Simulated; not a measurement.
# Tl2Hg2Ge2S8, r2SCAN: a self-consistent calculation at fixed positions

Program: an electronic-structure code (development build), plane waves with its own PAW datasets. The cell is a known structure type with other elements put in, at an estimated volume. It was generated, and needn't be a real material.

## Input

Lengths are in Å, energies in eV and positions fractional. Keys for the starting density, mixing and convergence are left out.

```yaml
crystal:
  lattice:
    - [-10.638086, 0.0, 0.0]
    - [0.0, -5.214127, 3.159148]
    - [0.0, 5.214127, 3.159148]
  atoms:
    - { symbol: Tl, position: [0.0, 0.99968, 0.99968] }
    - { symbol: Tl, position: [0.5, 0.99968, 0.99968] }
    - { symbol: Hg, position: [0.75, 0.60214, 0.26426] }
    - { symbol: Hg, position: [0.25, 0.26426, 0.60214] }
    - { symbol: Ge, position: [0.75, 0.26324, 0.69656] }
    - { symbol: Ge, position: [0.25, 0.69656, 0.26324] }
    - { symbol: S, position: [0.41699, 0.92513, 0.46627] }
    - { symbol: S, position: [0.58301, 0.46627, 0.92513] }
    - { symbol: S, position: [0.08301, 0.92513, 0.46627] }
    - { symbol: S, position: [0.91699, 0.46627, 0.92513] }
    - { symbol: S, position: [0.75, 0.89248, 0.69392] }
    - { symbol: S, position: [0.25, 0.69392, 0.89248] }
    - { symbol: S, position: [0.75, 0.18434, 0.30746] }
    - { symbol: S, position: [0.25, 0.30746, 0.18434] }
kpoints:
  mp_grid: { grid: [2, 4, 4], shift: [0.5, 0.5, 0.5] }
magnetization:
  spin_polarized: false
scf:
  occupations: { method: fermi_dirac }
  lower_state_search: "off"
hamiltonian:
  pseudopotentials: { kind: paw }
  xc: r2scan
basis:
  ecutwfc: 500
```

## Result

- Free energy: -66428.7604 eV per cell, -4744.9115 eV per atom (its zero depends on the PAW datasets)
- Energy extrapolated to zero smearing: -66428.6703 eV per cell
- Valence electrons: 142
- k-points at the start of the run: 6
- Spin: not polarised

Electrons near each atom are the smooth valence density's integral over a sphere (radii in Å: Tl 1.40, Hg 1.40, Ge 1.40, S 1.32). The spheres may overlap, only waves up to 11 Å⁻¹ are summed, and the values aren't ionic charges.

| Atom | Electrons |
|---|---|
| Tl 1 | 11.07 |
| Tl 2 | 11.07 |
| Hg 3 | 18.65 |
| Hg 4 | 18.65 |
| Ge 5 | 13.35 |
| Ge 6 | 13.35 |
| S 7 | 5.29 |
| S 8 | 5.29 |
| S 9 | 5.29 |
| S 10 | 5.29 |
| S 11 | 5.36 |
| S 12 | 5.36 |
| S 13 | 5.31 |
| S 14 | 5.31 |

Long-wave Fourier components of the smooth valence density, as its integral over the cell times exp(-iG·r), in electrons:

| h k l | d, Å | Re | Im |
|---|---|---|---|
| 0 0 1 | 5.404 | 2.06 | -6.40 |
| 0 1 0 | 5.404 | 2.06 | -6.40 |
| 2 0 0 | 5.319 | -46.4 | 0.00 |
| 0 1 -1 | 5.214 | -27.4 | 0.00 |
| 1 0 1 | 4.818 | -0.74 | 8.69 |
| 1 0 -1 | 4.818 | 0.74 | 8.69 |
| 1 1 0 | 4.818 | 0.74 | -8.69 |
| 1 -1 0 | 4.818 | -0.74 | -8.69 |
| 1 1 -1 | 4.682 | 18.0 | 0.00 |
| 1 -1 1 | 4.682 | -18.0 | 0.00 |
| 2 0 1 | 3.791 | 32.4 | 8.34 |
| 2 0 -1 | 3.791 | 32.4 | -8.34 |
| 2 1 0 | 3.791 | 32.4 | 8.34 |
| 2 -1 0 | 3.791 | 32.4 | -8.34 |

This state isn't known to be the ground state.
